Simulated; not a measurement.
# K3InF6, PBE: a self-consistent calculation at fixed positions

Program: an electronic-structure code (development build), plane waves with its own PAW datasets. The cell is a known structure type with other elements put in, at an estimated volume. It was generated, and needn't be a real material.

## Input

Lengths are in Å, energies in eV and positions fractional. Keys for the starting density, mixing and convergence are left out.

```yaml
crystal:
  lattice:
    - [0.0, 4.44615, 4.44615]
    - [4.44615, 0.0, 4.44615]
    - [4.44615, 4.44615, 0.0]
  atoms:
    - { symbol: K, position: [0.25, 0.25, 0.25] }
    - { symbol: K, position: [0.75, 0.75, 0.75] }
    - { symbol: K, position: [0.0, 0.0, 0.0] }
    - { symbol: In, position: [0.5, 0.5, 0.5] }
    - { symbol: F, position: [0.7098, 0.2902, 0.2902] }
    - { symbol: F, position: [0.2902, 0.7098, 0.2902] }
    - { symbol: F, position: [0.2902, 0.7098, 0.7098] }
    - { symbol: F, position: [0.7098, 0.2902, 0.7098] }
    - { symbol: F, position: [0.2902, 0.2902, 0.7098] }
    - { symbol: F, position: [0.7098, 0.7098, 0.2902] }
kpoints:
  mp_grid: { grid: [4, 4, 4], shift: [0.0, 0.0, 0.0] }
magnetization:
  spin_polarized: false
scf:
  occupations: { method: fermi_dirac }
  lower_state_search: "off"
hamiltonian:
  pseudopotentials: { kind: paw }
  xc: pbe
basis:
  ecutwfc: 420
```

## Result

- Free energy: -15068.2607 eV per cell, -1506.8261 eV per atom (its zero depends on the PAW datasets)
- Energy extrapolated to zero smearing: -15068.2607 eV per cell
- Valence electrons: 82
- k-points at the start of the run: 8
- Spin: not polarised

Electrons near each atom are the smooth valence density's integral over a sphere (radii in Å: K 1.40, In 1.40, F 0.96). The spheres may overlap, only waves up to 11 Å⁻¹ are summed, and the values aren't ionic charges.

| Atom | Electrons |
|---|---|
| K 1 | 7.78 |
| K 2 | 7.78 |
| K 3 | 7.91 |
| In 4 | 13.47 |
| F 5 | 6.80 |
| F 6 | 6.80 |
| F 7 | 6.80 |
| F 8 | 6.80 |
| F 9 | 6.80 |
| F 10 | 6.80 |

Long-wave Fourier components of the smooth valence density, as the integral over the cell of the density times exp(-iG·r), in electrons:

| h k l | d, Å | Re | Im |
|---|---|---|---|
| 0 0 1 | 5.134 | -13.1 | 0.00 |
| 0 1 0 | 5.134 | -13.1 | 0.00 |
| 1 0 0 | 5.134 | -13.1 | 0.00 |
| 1 1 1 | 5.134 | -13.1 | 0.00 |
| 0 1 1 | 4.446 | 17.6 | 0.00 |
| 1 0 1 | 4.446 | 17.6 | 0.00 |
| 1 1 0 | 4.446 | 17.6 | 0.00 |
| 0 1 -1 | 3.144 | 15.1 | 0.00 |
| 1 0 -1 | 3.144 | 15.1 | 0.00 |
| 1 1 2 | 3.144 | 15.1 | 0.00 |
| 1 -1 0 | 3.144 | 15.1 | 0.00 |
| 1 2 1 | 3.144 | 15.1 | 0.00 |
| 2 1 1 | 3.144 | 15.1 | 0.00 |
| 0 1 2 | 2.681 | -0.35 | 0.00 |

This state isn't known to be the ground state.
